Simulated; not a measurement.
# InCaO4Li2, r2SCAN: a self-consistent calculation at fixed positions

Program: an electronic-structure code (development build), plane waves with its own PAW datasets. The cell is a known structure type with other elements put in, at an estimated volume. It was generated, and needn't be a real material.

## Input

Lengths are in Å, energies in eV and positions fractional. Keys for the starting density, mixing and convergence are left out.

```yaml
crystal:
  lattice:
    - [-2.618444, 2.618444, 3.365015]
    - [2.618444, -2.618444, 3.365015]
    - [2.618444, 2.618444, -3.365015]
  atoms:
    - { symbol: In, position: [0.0, 0.0, 0.0] }
    - { symbol: Ca, position: [0.5, 0.5, 0.0] }
    - { symbol: O, position: [0.331, 0.331, 0.378] }
    - { symbol: O, position: [0.669, 0.047, 0.0] }
    - { symbol: O, position: [0.953, 0.953, 0.622] }
    - { symbol: O, position: [0.047, 0.669, 0.0] }
    - { symbol: Li, position: [0.75, 0.25, 0.5] }
    - { symbol: Li, position: [0.25, 0.75, 0.5] }
kpoints:
  mp_grid: { grid: [4, 4, 5], shift: [0.5, 0.5, 0.0] }
magnetization:
  spin_polarized: false
scf:
  occupations: { method: fermi_dirac }
  lower_state_search: "off"
hamiltonian:
  pseudopotentials: { kind: paw }
  xc: r2scan
basis:
  ecutwfc: 500
```

## Result

- Free energy: -10115.5854 eV per cell, -1264.4482 eV per atom (its zero depends on the PAW datasets)
- Energy extrapolated to zero smearing: -10115.4999 eV per cell
- Valence electrons: 53
- k-points at the start of the run: 26
- Spin: not polarised

Electrons near each atom are the smooth valence density's integral over a sphere (radii in Å: In 1.40, Ca 1.40, O 0.95, Li 1.40). The spheres may overlap, only waves up to 11 Å⁻¹ are summed, and the values aren't ionic charges.

| Atom | Electrons |
|---|---|
| In 1 | 14.82 |
| Ca 2 | 8.39 |
| O 3 | 5.88 |
| O 4 | 5.88 |
| O 5 | 5.88 |
| O 6 | 5.88 |
| Li 7 | 3.35 |
| Li 8 | 3.35 |

Long-wave Fourier components of the smooth valence density, as its integral over the cell times exp(-iG·r), in electrons:

| h k l | d, Å | Re | Im |
|---|---|---|---|
| 1 0 -1 | 4.133 | 7.34 | 0.00 |
| 0 1 0 | 4.133 | 7.34 | 0.00 |
| 0 1 -1 | 4.133 | 7.34 | 0.00 |
| 1 0 0 | 4.133 | 7.34 | 0.00 |
| 0 0 1 | 3.703 | 14.0 | 0.00 |
| 1 -1 0 | 3.703 | 14.0 | 0.00 |
| 1 1 -1 | 3.365 | 6.07 | 0.00 |
| 1 -1 1 | 2.618 | 3.10 | 0.00 |
| 1 -1 -1 | 2.618 | 3.10 | 0.00 |
| 1 1 -2 | 2.490 | 14.0 | 13.4 |
| 2 0 -1 | 2.490 | 14.0 | -13.4 |
| 0 2 -1 | 2.490 | 14.0 | -13.4 |
| 1 1 0 | 2.490 | 14.0 | 13.4 |
| 2 -1 0 | 2.212 | -0.97 | -6.98 |

This state isn't known to be the ground state.
